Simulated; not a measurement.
# Pb2Ru2, a composed functional +U: a self-consistent calculation at fixed positions

Program: an electronic-structure code (development build), plane waves with its own PAW datasets. The cell is a known structure type with other elements put in, at an estimated volume. It was generated, and needn't be a real material.

## Input

Lengths are in Å, energies in eV and positions fractional. Keys for the starting density, mixing and convergence are left out.

```yaml
crystal:
  lattice:
    - [4.0290804, 0.0, 0.0]
    - [-2.01453969, 3.48928598, 0.0]
    - [0.0, 0.0, 5.6162934]
  atoms:
    - { symbol: Pb, position: [0.3333, 0.6667, 0.25] }
    - { symbol: Pb, position: [0.6666, 0.3333, 0.75] }
    - { symbol: Ru, position: [0.0, 0.0, 0.0] }
    - { symbol: Ru, position: [0.0, 0.0, 0.5] }
kpoints:
  mp_grid: { grid: [5, 5, 3], shift: [0.0, 0.0, 0.5] }
magnetization:
  spin_polarized: false
scf:
  occupations: { method: fermi_dirac, width: 0.0166 }
  lower_state_search: "off"
hamiltonian:
  pseudopotentials: { kind: paw }
  xc: { exchange: slater, correlation: lda }
  hubbard:
    projectors: all-electron-ortho-atomic
    sites: [{ species: Ru, l: d, u_eff: 0.71 }]
basis:
  ecutwfc: 420
```

## Result

- Free energy: -34717.6707 eV per cell, -8679.4177 eV per atom (its zero depends on the PAW datasets)
- Energy extrapolated to zero smearing: -34717.6677 eV per cell
- Valence electrons: 60
- k-points at the start of the run: 18
- Spin: not polarised

Electrons near each atom are the smooth valence density's integral over a sphere (radii in Å: Pb 1.40, Ru 1.40). The spheres may overlap, only waves up to 11 Å⁻¹ are summed, and the values aren't ionic charges.

| Atom | Electrons |
|---|---|
| Pb 1 | 12.30 |
| Pb 2 | 12.30 |
| Ru 3 | 15.27 |
| Ru 4 | 15.27 |

Eigenvalues of the Hubbard occupation matrices (for one spin):

- Ru 3 4d: 0.70 0.70 0.70 0.84 0.84
- Ru 4 4d: 0.70 0.70 0.70 0.84 0.84

Long-wave Fourier components of the smooth valence density, as its integral over the cell times exp(-iG·r), in electrons:

| h k l | d, Å | Re | Im |
|---|---|---|---|
| 1 0 0 | 3.489 | 13.3 | 0.00 |
| 1 -1 0 | 3.489 | 13.3 | 0.00 |
| 0 1 0 | 3.489 | 13.3 | 0.00 |
| 1 0 1 | 2.964 | -12.7 | 0.00 |
| 1 0 -1 | 2.964 | 12.7 | 0.00 |
| 1 -1 1 | 2.964 | 12.7 | 0.00 |
| 1 -1 -1 | 2.964 | -12.7 | 0.00 |
| 0 1 1 | 2.964 | 12.7 | 0.00 |
| 0 1 -1 | 2.964 | -12.7 | 0.00 |
| 0 0 2 | 2.808 | 4.15 | 0.00 |
| 1 0 2 | 2.188 | 18.3 | 0.00 |
| 1 0 -2 | 2.188 | 18.3 | 0.00 |
| 1 -1 2 | 2.188 | 18.3 | 0.00 |
| 1 -1 -2 | 2.188 | 18.3 | 0.00 |

This state isn't known to be the ground state.
